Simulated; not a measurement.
# Ga2CdS4, a composed functional: a self-consistent calculation at fixed positions

Program: an electronic-structure code (development build), plane waves with its own PAW datasets. The cell matches entry 1537372 of the Crystallography Open Database, at 0.976 times its volume per atom.

## Input

Lengths are in Å, energies in eV and positions fractional. Keys for the starting density, mixing and convergence are left out.

```yaml
crystal:
  lattice:
    - [-2.76535336, 2.76535336, 4.99608497]
    - [2.76535336, -2.76535336, 4.99608497]
    - [2.76535336, 2.76535336, -4.99608497]
  atoms:
    - { symbol: Ga, position: [0.5, 0.5, 0.0] }
    - { symbol: Ga, position: [0.75, 0.25, 0.5] }
    - { symbol: Cd, position: [0.0, 0.0, 0.0] }
    - { symbol: S, position: [0.4, 0.41, 0.53] }
    - { symbol: S, position: [0.59, 0.12, 0.99] }
    - { symbol: S, position: [0.88, 0.87, 0.47] }
    - { symbol: S, position: [0.13, 0.6, 0.01] }
kpoints:
  mp_grid: { grid: [4, 4, 5], shift: [0.5, 0.5, 0.5] }
magnetization:
  spin_polarized: false
scf:
  occupations: { method: fermi_dirac, width: 0.0149 }
  lower_state_search: "off"
hamiltonian:
  pseudopotentials: { kind: paw }
  xc:
    exchange: { pbe: { weight: 1.0, kappa: 1.153, mu: 0.1374 } }
    correlation: pbe
basis:
  ecutwfc: 420
```

## Result

- Free energy: -19229.8199 eV per cell, -2747.1171 eV per atom (its zero depends on the PAW datasets)
- Energy extrapolated to zero smearing: -19229.8199 eV per cell
- Valence electrons: 70
- k-points at the start of the run: 40
- Spin: not polarised

Electrons near each atom are the smooth valence density's integral over a sphere (radii in Å: Ga 1.40, Cd 1.40, S 1.32). The spheres may overlap, only waves up to 11 Å⁻¹ are summed, and the values aren't ionic charges.

| Atom | Electrons |
|---|---|
| Ga 1 | 12.27 |
| Ga 2 | 12.38 |
| Cd 3 | 18.82 |
| S 4 | 5.38 |
| S 5 | 5.37 |
| S 6 | 5.37 |
| S 7 | 5.37 |

Long-wave Fourier components of the smooth valence density, as its integral over the cell times exp(-iG·r), in electrons:

| h k l | d, Å | Re | Im |
|---|---|---|---|
| 1 1 -1 | 4.996 | 13.6 | 0.00 |
| 0 1 0 | 4.839 | 4.81 | -10.5 |
| 0 1 -1 | 4.839 | 4.81 | 10.5 |
| 1 0 0 | 4.839 | 4.81 | 10.5 |
| 1 0 -1 | 4.839 | 4.81 | -10.5 |
| 0 0 1 | 3.911 | 15.5 | 0.00 |
| 1 -1 0 | 3.911 | 15.5 | 0.00 |
| 0 2 -1 | 3.079 | 31.9 | -10.7 |
| 1 1 0 | 3.079 | 31.9 | 10.7 |
| 1 1 -2 | 3.079 | 31.9 | 10.7 |
| 2 0 -1 | 3.079 | 31.9 | -10.7 |
| 1 2 -2 | 2.853 | 5.04 | -8.79 |
| 1 2 -1 | 2.853 | 5.04 | 8.79 |
| 2 1 -2 | 2.853 | 5.04 | 8.79 |

This state isn't known to be the ground state.
